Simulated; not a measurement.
# MoMn2Ni3, r2SCAN: a self-consistent calculation at fixed positions

Program: an electronic-structure code (development build), plane waves with its own PAW datasets. The system is an isolated atom, molecule or cluster in a periodic box.

## Input

Lengths are in Å, energies in eV and positions fractional. Keys for the starting density, mixing and convergence are left out.

```yaml
crystal:
  lattice:
    - [10.93709, 0.0, 0.0]
    - [0.0, 11.42291, 0.0]
    - [0.0, 0.0, 10.508824]
  atoms:
    - { symbol: Mo, position: [0.550074135, 0.487908271, 0.540555715], spin: 2 }
    - { symbol: Mn, position: [0.33397835, 0.501260882, 0.632260534], spin: 4.5 }
    - { symbol: Ni, position: [0.474963332, 0.31977414, 0.652411035], spin: 2 }
    - { symbol: Ni, position: [0.66602165, 0.482522601, 0.347588965], spin: 2 }
    - { symbol: Ni, position: [0.518092483, 0.68022586, 0.64038471], spin: 2 }
    - { symbol: Mn, position: [0.448401797, 0.352414938, 0.383580548], spin: 4.5 }
kpoints:
  mp_grid: { grid: [1, 1, 1], shift: [0.0, 0.0, 0.0] }
magnetization:
  spin_polarized: true
scf:
  occupations: { method: gaussian, width: 0.0128 }
hamiltonian:
  pseudopotentials: { kind: paw }
  xc: r2scan
basis:
  ecutwfc: 500
```

## Result

- Free energy: -30295.8241 eV per cell, -5049.3040 eV per atom (its zero depends on the PAW datasets)
- Energy extrapolated to zero smearing: -30295.8241 eV per cell
- Valence electrons: 98
- k-points at the start of the run: 1
- Spin: collinear
- Total spin moment of the cell: about 10.0 μB

Electrons near each atom are the smooth valence density's integral over a sphere (radii in Å: Mo 1.40, Mn 1.40, Ni 1.38). The spheres may overlap, only waves up to 11 Å⁻¹ are summed, and the values aren't ionic charges. The spin moments are the program's own, from other spheres that don't overlap.

| Atom | Electrons | Spin moment, μB |
|---|---|---|
| Mo 1 | 12.57 | -1.46 |
| Mn 2 | 13.83 | 4.30 |
| Ni 3 | 17.29 | 0.66 |
| Ni 4 | 17.23 | 0.31 |
| Ni 5 | 17.10 | 1.01 |
| Mn 6 | 13.78 | 4.32 |

Long-wave Fourier components of the smooth valence density, as its integral over the cell times exp(-iG·r), in electrons:

| h k l | d, Å | Re | Im |
|---|---|---|---|
| 0 1 0 | 11.423 | -69.0 | -14.4 |
| 1 0 0 | 10.937 | -77.3 | 1.54 |
| 0 0 1 | 10.509 | -64.7 | 17.9 |
| 1 1 0 | 7.900 | 44.7 | 8.69 |
| 1 -1 0 | 7.900 | 56.0 | -15.9 |
| 0 1 1 | 7.734 | 38.6 | 3.81 |
| 0 1 -1 | 7.734 | 54.5 | 14.9 |
| 1 0 1 | 7.578 | 69.5 | -19.8 |
| 1 0 -1 | 7.578 | 34.0 | 18.6 |
| 1 1 1 | 6.315 | -42.3 | -1.10 |
| 1 1 -1 | 6.315 | -19.8 | -11.0 |
| 1 -1 1 | 6.315 | -63.2 | 19.4 |
| 1 -1 -1 | 6.315 | -14.0 | 0.67 |
| 0 2 0 | 5.712 | 16.1 | 17.9 |

A later search on this cell and these settings reached a state 3.5 meV per atom lower, so the state above isn't the ground state.
